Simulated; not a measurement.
# GdMn12, PBE: a self-consistent calculation at fixed positions

Program: an electronic-structure code (development build), plane waves with its own PAW datasets. The cell is strained, with displaced atoms. It was generated, and needn't be a real material.

## Input

Lengths are in Å, energies in eV and positions fractional. Keys for the starting density, mixing and convergence are left out.

```yaml
crystal:
  lattice:
    - [-0.022342, -0.000496, 4.834934]
    - [4.402036, -4.50374, 2.397767]
    - [4.466713, 4.546074, -2.43806]
  atoms:
    - { symbol: Gd, position: [0.986821, 0.001994, 0.012287] }
    - { symbol: Mn, position: [0.004275, 0.372207, 0.355394] }
    - { symbol: Mn, position: [0.363392, 0.64524, 0.392476] }
    - { symbol: Mn, position: [0.990424, 0.652747, 0.649103] }
    - { symbol: Mn, position: [0.643891, 0.345675, 0.646839] }
    - { symbol: Mn, position: [0.50852, 0.779527, 0.79127] }
    - { symbol: Mn, position: [0.227479, 0.214705, 0.759615] }
    - { symbol: Mn, position: [0.534492, 0.219253, 0.215993] }
    - { symbol: Mn, position: [0.696516, 0.780862, 0.20072] }
    - { symbol: Mn, position: [0.493837, 0.009801, 0.478951] }
    - { symbol: Mn, position: [0.447219, 0.511853, 0.979125] }
    - { symbol: Mn, position: [0.007079, 0.99514, 0.478652] }
    - { symbol: Mn, position: [0.032523, 0.487808, 0.017505] }
kpoints:
  mp_grid: { grid: [4, 3, 3], shift: [0.0, 0.5, 0.0] }
magnetization:
  spin_polarized: false
scf:
  occupations: { method: fermi_dirac }
  lower_state_search: "off"
hamiltonian:
  pseudopotentials: { kind: paw }
  xc: pbe
basis:
  ecutwfc: 420
```

## Result

- Free energy: -56105.7941 eV per cell, -4315.8303 eV per atom (its zero depends on the PAW datasets)
- Energy extrapolated to zero smearing: -56105.0357 eV per cell
- Valence electrons: 198
- k-points at the start of the run: 19
- Spin: not polarised

Electrons near each atom are the smooth valence density's integral over a sphere (radii in Å: Gd 1.40, Mn 1.40). The spheres may overlap, only waves up to 11 Å⁻¹ are summed, and the values aren't ionic charges.

| Atom | Electrons |
|---|---|
| Gd 1 | 15.85 |
| Mn 2 | 14.37 |
| Mn 3 | 14.39 |
| Mn 4 | 14.38 |
| Mn 5 | 14.40 |
| Mn 6 | 14.49 |
| Mn 7 | 14.55 |
| Mn 8 | 14.57 |
| Mn 9 | 14.53 |
| Mn 10 | 14.70 |
| Mn 11 | 14.80 |
| Mn 12 | 14.80 |
| Mn 13 | 14.79 |

Long-wave Fourier components of the smooth valence density, as its integral over the cell times exp(-iG·r), in electrons:

| h k l | d, Å | Re | Im |
|---|---|---|---|
| 0 0 1 | 6.364 | -8.43 | -1.50 |
| 0 1 0 | 6.304 | -6.99 | 0.35 |
| 0 1 -1 | 4.524 | -12.9 | 5.86 |
| 0 1 1 | 4.434 | -15.3 | -2.39 |
| 1 1 -1 | 4.264 | -9.78 | 2.15 |
| 1 0 0 | 4.264 | -3.99 | -2.93 |
| 1 0 -1 | 4.261 | -8.11 | -0.34 |
| 1 1 0 | 4.229 | -5.18 | 1.13 |
| 0 0 2 | 3.182 | 7.58 | 0.63 |
| 0 2 0 | 3.152 | 3.35 | -1.35 |
| 1 1 -2 | 3.109 | 8.77 | 2.09 |
| 1 0 1 | 3.096 | 11.3 | 0.95 |
| 1 -1 0 | 3.095 | 6.43 | 10.7 |
| 1 0 -2 | 3.093 | 0.26 | -4.33 |

This state isn't known to be the ground state.
